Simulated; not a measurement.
# Br6Ti2Cs2, a composed functional: a self-consistent calculation at fixed positions

Program: an electronic-structure code (development build), plane waves with its own PAW datasets. The cell is strained, with displaced atoms. It was generated, and needn't be a real material.

## Input

Lengths are in Å, energies in eV and positions fractional. Keys for the starting density, mixing and convergence are left out.

```yaml
crystal:
  lattice:
    - [3.835599, 6.621116, 0.130046]
    - [-4.009112, 6.721294, 0.078146]
    - [0.043094, 0.099805, 6.26494]
  atoms:
    - { symbol: Br, position: [0.122827, 0.181018, 0.240445] }
    - { symbol: Br, position: [0.843612, 0.317417, 0.755616] }
    - { symbol: Br, position: [0.695512, 0.138233, 0.248883] }
    - { symbol: Br, position: [0.829353, 0.823162, 0.729903] }
    - { symbol: Br, position: [0.177257, 0.652481, 0.222849] }
    - { symbol: Br, position: [0.312546, 0.836825, 0.725302] }
    - { symbol: Ti, position: [0.99868, 0.979887, 0.012854] }
    - { symbol: Ti, position: [0.011537, 0.008398, 0.526257] }
    - { symbol: Cs, position: [0.366982, 0.317082, 0.763568] }
    - { symbol: Cs, position: [0.659028, 0.677332, 0.204378] }
kpoints:
  mp_grid: { grid: [3, 3, 3], shift: [0.0, 0.0, 0.0] }
magnetization:
  spin_polarized: false
scf:
  occupations: { method: gaussian, width: 0.0826 }
  lower_state_search: "off"
hamiltonian:
  pseudopotentials: { kind: paw }
  xc: { exchange: r2scan, correlation: pbe }
basis:
  ecutwfc: 500
```

## Result

- Free energy: -33149.2285 eV per cell, -3314.9228 eV per atom (its zero depends on the PAW datasets)
- Energy extrapolated to zero smearing: -33149.2192 eV per cell
- Valence electrons: 84
- k-points at the start of the run: 14
- Spin: not polarised

Electrons near each atom are the smooth valence density's integral over a sphere (radii in Å: Br 1.40, Ti 1.40, Cs 1.40). The spheres may overlap, only waves up to 11 Å⁻¹ are summed, and the values aren't ionic charges.

| Atom | Electrons |
|---|---|
| Br 1 | 6.20 |
| Br 2 | 6.19 |
| Br 3 | 6.22 |
| Br 4 | 6.15 |
| Br 5 | 6.16 |
| Br 6 | 6.24 |
| Ti 7 | 10.75 |
| Ti 8 | 10.81 |
| Cs 9 | 6.69 |
| Cs 10 | 6.69 |

Long-wave Fourier components of the smooth valence density, as the integral over the cell of the density times exp(-iG·r), in electrons:

| h k l | d, Å | Re | Im |
|---|---|---|---|
| 0 1 0 | 6.838 | 21.4 | 0.61 |
| 1 0 0 | 6.684 | 21.5 | 0.83 |
| 1 1 0 | 6.667 | 21.6 | 0.32 |
| 0 0 1 | 6.262 | 2.53 | 1.10 |
| 1 1 1 | 4.639 | -1.70 | 2.77 |
| 1 0 1 | 4.635 | 0.96 | 0.27 |
| 0 1 1 | 4.628 | -0.36 | 2.77 |
| 0 1 -1 | 4.609 | -3.44 | 0.52 |
| 1 0 -1 | 4.507 | -1.59 | 1.80 |
| 1 1 -1 | 4.494 | 0.56 | 1.18 |
| 1 -1 0 | 3.921 | 17.7 | 1.49 |
| 1 2 0 | 3.911 | 17.5 | -0.77 |
| 2 1 0 | 3.824 | 17.7 | -4.60 |
| 0 2 0 | 3.419 | 0.67 | 0.02 |

This state isn't known to be the ground state.
